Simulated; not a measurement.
# Sn4O4, r2SCAN: a self-consistent calculation at fixed positions

Program: an electronic-structure code (development build), plane waves with its own PAW datasets. The cell matches entry 1101035 of the Crystallography Open Database, at 0.966 times its volume per atom.

## Input

Lengths are in Å, energies in eV and positions fractional. Keys for the starting density, mixing and convergence are left out.

```yaml
crystal:
  lattice:
    - [2.47126135, 2.82712299, 0.0]
    - [2.47126135, -2.82712299, 0.0]
    - [0.0, 0.0, -10.9921705]
  atoms:
    - { symbol: Sn, position: [0.0, 0.0, 0.0] }
    - { symbol: Sn, position: [0.0, 0.0, 0.5] }
    - { symbol: Sn, position: [0.441, 0.559, 0.746] }
    - { symbol: Sn, position: [0.559, 0.441, 0.246] }
    - { symbol: O, position: [0.43, 0.93, 0.62] }
    - { symbol: O, position: [0.57, 0.07, 0.12] }
    - { symbol: O, position: [0.07, 0.57, 0.62] }
    - { symbol: O, position: [0.93, 0.43, 0.12] }
kpoints:
  mp_grid: { grid: [5, 5, 2], shift: [0.5, 0.5, 0.5] }
magnetization:
  spin_polarized: false
scf:
  occupations: { method: fermi_dirac }
  lower_state_search: "off"
hamiltonian:
  pseudopotentials: { kind: paw }
  xc: r2scan
basis:
  ecutwfc: 500
```

## Result

- Free energy: -26420.8460 eV per cell, -3302.6057 eV per atom (its zero depends on the PAW datasets)
- Energy extrapolated to zero smearing: -26420.8160 eV per cell
- Valence electrons: 80
- k-points at the start of the run: 9
- Spin: not polarised

Electrons near each atom are the smooth valence density's integral over a sphere (radii in Å: Sn 1.40, O 0.95). The spheres may overlap, only waves up to 11 Å⁻¹ are summed, and the values aren't ionic charges.

| Atom | Electrons |
|---|---|
| Sn 1 | 12.14 |
| Sn 2 | 12.14 |
| Sn 3 | 12.43 |
| Sn 4 | 12.43 |
| O 5 | 5.75 |
| O 6 | 5.75 |
| O 7 | 5.75 |
| O 8 | 5.75 |

Long-wave Fourier components of the smooth valence density, as its integral over the cell times exp(-iG·r), in electrons:

| h k l | d, Å | Re | Im |
|---|---|---|---|
| 0 0 2 | 5.496 | 1.40 | -23.1 |
| 1 0 0 | 3.721 | 1.23 | 0.00 |
| 0 1 0 | 3.721 | 1.23 | 0.00 |
| 1 0 1 | 3.525 | 12.2 | 6.08 |
| 1 0 -1 | 3.525 | -12.2 | 6.08 |
| 0 1 1 | 3.525 | -12.2 | -6.08 |
| 0 1 -1 | 3.525 | 12.2 | -6.08 |
| 1 0 2 | 3.081 | 32.1 | 0.78 |
| 1 0 -2 | 3.081 | 32.1 | -0.78 |
| 0 1 2 | 3.081 | 32.1 | 0.78 |
| 0 1 -2 | 3.081 | 32.1 | -0.78 |
| 1 -1 0 | 2.827 | 9.55 | 0.00 |
| 0 0 4 | 2.748 | 12.7 | -0.67 |
| 1 -1 1 | 2.738 | -10.0 | -0.32 |

This state isn't known to be the ground state.
